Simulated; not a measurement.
# SbFe2Na3O6, LDA: a self-consistent calculation at fixed positions

Program: an electronic-structure code (development build), plane waves with its own PAW datasets. The cell is strained, with displaced atoms. It was generated, and needn't be a real material.

## Input

Lengths are in Å, energies in eV and positions fractional. Keys for the starting density, mixing and convergence are left out.

```yaml
crystal:
  lattice:
    - [2.685671, 4.723507, -0.059798]
    - [2.694281, -4.728482, 0.06479]
    - [1.793759, 0.070951, -5.434848]
  atoms:
    - { symbol: Sb, position: [0.996986, 0.960122, 0.985963] }
    - { symbol: Fe, position: [0.709927, 0.359414, 0.98483] }
    - { symbol: Fe, position: [0.328854, 0.686322, 0.032065] }
    - { symbol: Na, position: [0.482606, 0.499857, 0.54979] }
    - { symbol: Na, position: [0.801844, 0.118166, 0.483956] }
    - { symbol: Na, position: [0.204693, 0.834131, 0.481856] }
    - { symbol: O, position: [0.60147, 0.914242, 0.212922] }
    - { symbol: O, position: [0.093689, 0.427548, 0.829058] }
    - { symbol: O, position: [0.404639, 0.106496, 0.767571] }
    - { symbol: O, position: [0.919073, 0.650674, 0.22119] }
    - { symbol: O, position: [0.712899, 0.774365, 0.783084] }
    - { symbol: O, position: [0.275894, 0.260151, 0.193525] }
kpoints:
  mp_grid: { grid: [4, 4, 4], shift: [0.5, 0.5, 0.5] }
magnetization:
  spin_polarized: false
scf:
  occupations: { method: fermi_dirac, width: 0.0447 }
  lower_state_search: "off"
hamiltonian:
  pseudopotentials: { kind: paw }
  xc: lda
basis:
  ecutwfc: 420
```

## Result

- Free energy: -22904.5688 eV per cell, -1908.7141 eV per atom (its zero depends on the PAW datasets)
- Energy extrapolated to zero smearing: -22904.5374 eV per cell
- Valence electrons: 110
- k-points at the start of the run: 32
- Spin: not polarised

Electrons near each atom are the smooth valence density's integral over a sphere (radii in Å: Sb 1.40, Fe 1.40, Na 1.40, O 0.95). The spheres may overlap, only waves up to 11 Å⁻¹ are summed, and the values aren't ionic charges.

| Atom | Electrons |
|---|---|
| Sb 1 | 13.83 |
| Fe 2 | 15.62 |
| Fe 3 | 15.85 |
| Na 4 | 8.67 |
| Na 5 | 8.57 |
| Na 6 | 8.52 |
| O 7 | 5.63 |
| O 8 | 5.60 |
| O 9 | 5.62 |
| O 10 | 5.75 |
| O 11 | 5.63 |
| O 12 | 5.53 |

Long-wave Fourier components of the smooth valence density, as its integral over the cell times exp(-iG·r), in electrons:

| h k l | d, Å | Re | Im |
|---|---|---|---|
| 0 0 1 | 5.435 | 25.4 | 0.08 |
| 1 -1 0 | 4.725 | -2.78 | -0.08 |
| 0 1 0 | 4.514 | 0.26 | 7.52 |
| 1 0 0 | 4.476 | -3.29 | 0.17 |
| 1 0 1 | 4.075 | 2.66 | -0.97 |
| 0 1 1 | 4.034 | -0.88 | -0.31 |
| 1 -1 1 | 3.614 | -2.35 | 0.43 |
| 1 -1 -1 | 3.520 | -4.75 | -6.21 |
| 0 1 -1 | 3.095 | -10.9 | 4.07 |
| 1 0 -1 | 3.053 | 5.76 | 2.98 |
| 0 0 2 | 2.717 | 24.9 | -1.72 |
| 1 -2 0 | 2.693 | 11.3 | 2.66 |
| 1 0 2 | 2.690 | -4.28 | 9.77 |
| 2 -1 0 | 2.669 | 6.18 | -3.14 |

This state isn't known to be the ground state.
